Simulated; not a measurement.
# Au2InLu, PBE: a self-consistent calculation at fixed positions

Program: an electronic-structure code (development build), plane waves with its own PAW datasets. The cell is strained, with displaced atoms. It was generated, and needn't be a real material.

## Input

Lengths are in Å, energies in eV and positions fractional. Keys for the starting density, mixing and convergence are left out.

```yaml
crystal:
  lattice:
    - [-0.011784, 3.422789, 3.436642]
    - [3.442011, -0.025364, 3.450222]
    - [3.419217, 3.413577, -0.002571]
  atoms:
    - { symbol: Au, position: [0.230572, 0.312179, 0.232023] }
    - { symbol: Au, position: [0.759232, 0.766844, 0.75707] }
    - { symbol: In, position: [0.97413, 0.032747, 0.976177] }
    - { symbol: Lu, position: [0.467981, 0.537673, 0.521879] }
kpoints:
  mp_grid: { grid: [5, 5, 5], shift: [0.5, 0.0, 0.0] }
magnetization:
  spin_polarized: false
scf:
  occupations: { method: fermi_dirac }
  lower_state_search: "off"
hamiltonian:
  pseudopotentials: { kind: paw }
  xc: pbe
basis:
  ecutwfc: 420
```

## Result

- Free energy: -46631.3883 eV per cell, -11657.8471 eV per atom (its zero depends on the PAW datasets)
- Energy extrapolated to zero smearing: -46631.3613 eV per cell
- Valence electrons: 76
- k-points at the start of the run: 63
- Spin: not polarised

Electrons near each atom are the smooth valence density's integral over a sphere (radii in Å: Au 1.40, In 1.40, Lu 1.40). The spheres may overlap, only waves up to 11 Å⁻¹ are summed, and the values aren't ionic charges.

| Atom | Electrons |
|---|---|
| Au 1 | 17.92 |
| Au 2 | 17.92 |
| In 3 | 11.51 |
| Lu 4 | 22.91 |

Long-wave Fourier components of the smooth valence density, as its integral over the cell times exp(-iG·r), in electrons:

| h k l | d, Å | Re | Im |
|---|---|---|---|
| 0 1 0 | 3.993 | -14.0 | 3.72 |
| 1 0 0 | 3.972 | -7.56 | -2.36 |
| 0 0 1 | 3.958 | -8.07 | 4.16 |
| 1 1 1 | 3.954 | -10.9 | 4.50 |
| 1 1 0 | 3.445 | 1.38 | 4.61 |
| 0 1 1 | 3.436 | 0.10 | -1.70 |
| 1 0 1 | 3.431 | 0.74 | 2.05 |
| 1 -1 0 | 2.440 | 36.8 | 13.6 |
| 1 2 1 | 2.437 | 36.7 | -14.3 |
| 0 1 -1 | 2.437 | 38.1 | -8.71 |
| 1 0 -1 | 2.429 | 38.8 | 4.95 |
| 2 1 1 | 2.425 | 39.0 | -0.75 |
| 1 1 2 | 2.416 | 38.2 | -5.71 |
| 1 2 0 | 2.082 | -5.16 | 0.97 |

This state isn't known to be the ground state.
